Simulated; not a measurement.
# N8Be4Si4, r2SCAN: a self-consistent calculation at fixed positions

Program: an electronic-structure code (development build), plane waves with its own PAW datasets. The cell is a slab in vacuum. It was generated, and needn't be a real material.

## Input

Lengths are in Å, energies in eV and positions fractional. Keys for the starting density, mixing and convergence are left out.

```yaml
crystal:
  lattice:
    - [7.165309, 0.0, 0.0]
    - [-0.05978, 4.910438, 0.0]
    - [0.0, 0.0, 20.27500258]
  atoms:
    - { symbol: "N", position: [0.19626, 0.081305, 0.55520602] }
    - { symbol: "N", position: [0.163276, 0.906122, 0.41923546] }
    - { symbol: "N", position: [0.702559, 0.400698, 0.55518798] }
    - { symbol: "N", position: [0.661565, 0.568931, 0.43021524] }
    - { symbol: Be, position: [0.738677, 0.03616, 0.57880021] }
    - { symbol: Be, position: [0.684237, 0.913238, 0.44665783] }
    - { symbol: Be, position: [0.249569, 0.401325, 0.58076454] }
    - { symbol: Be, position: [0.19343, 0.569302, 0.4440275] }
    - { symbol: "N", position: [0.505354, 0.080168, 0.46099231] }
    - { symbol: "N", position: [0.831427, 0.908309, 0.50840209] }
    - { symbol: "N", position: [0.972032, 0.392795, 0.47029775] }
    - { symbol: "N", position: [0.347235, 0.556924, 0.50741842] }
    - { symbol: Si, position: [0.051397, 0.068017, 0.49457358] }
    - { symbol: Si, position: [0.408879, 0.908812, 0.52727467] }
    - { symbol: Si, position: [0.550054, 0.428752, 0.48425861] }
    - { symbol: Si, position: [0.913433, 0.56145, 0.53559885] }
kpoints:
  mp_grid: { grid: [3, 4, 1], shift: [0.5, 0.5, 0.0] }
magnetization:
  spin_polarized: false
scf:
  occupations: { method: fermi_dirac }
  lower_state_search: "off"
hamiltonian:
  pseudopotentials: { kind: paw }
  xc: r2scan
efield:
  axis: 3
  dipole_correction: true
  amplitude: 0.068
basis:
  ecutwfc: 500
```

## Result

- Free energy: -6006.7991 eV per cell, -375.4249 eV per atom (its zero depends on the PAW datasets)
- Energy extrapolated to zero smearing: -6006.6944 eV per cell
- Valence electrons: 64
- k-points at the start of the run: 6
- Spin: not polarised

Electrons near each atom are the smooth valence density's integral over a sphere (radii in Å: N 1.02, Be 1.31, Si 1.40). The spheres may overlap, only waves up to 11 Å⁻¹ are summed, and the values aren't ionic charges.

| Atom | Electrons |
|---|---|
| N 1 | 5.25 |
| N 2 | 4.64 |
| N 3 | 5.06 |
| N 4 | 5.04 |
| Be 5 | 2.11 |
| Be 6 | 3.61 |
| Be 7 | 2.17 |
| Be 8 | 2.69 |
| N 9 | 5.17 |
| N 10 | 5.25 |
| N 11 | 5.16 |
| N 12 | 5.32 |
| Si 13 | 5.64 |
| Si 14 | 4.61 |
| Si 15 | 6.41 |
| Si 16 | 5.08 |

Long-wave Fourier components of the smooth valence density, as its integral over the cell times exp(-iG·r), in electrons:

| h k l | d, Å | Re | Im |
|---|---|---|---|
| 0 0 1 | 20.275 | -60.1 | -1.37 |
| 0 0 2 | 10.137 | 49.7 | 2.36 |
| 1 0 0 | 7.165 | -0.49 | 1.27 |
| 0 0 3 | 6.758 | -35.5 | -2.69 |
| 1 0 1 | 6.755 | 0.37 | -0.84 |
| 1 0 -1 | 6.755 | 0.66 | -1.88 |
| 1 0 2 | 5.851 | -0.45 | 0.53 |
| 1 0 -2 | 5.851 | -0.64 | 2.58 |
| 0 0 4 | 5.069 | 20.9 | 2.22 |
| 1 0 3 | 4.916 | 0.74 | -0.21 |
| 1 0 -3 | 4.916 | 0.24 | -3.17 |
| 0 1 0 | 4.910 | -0.21 | -0.91 |
| 0 1 1 | 4.772 | 2.92 | 0.84 |
| 0 1 -1 | 4.772 | -2.26 | 1.22 |

This state isn't known to be the ground state.
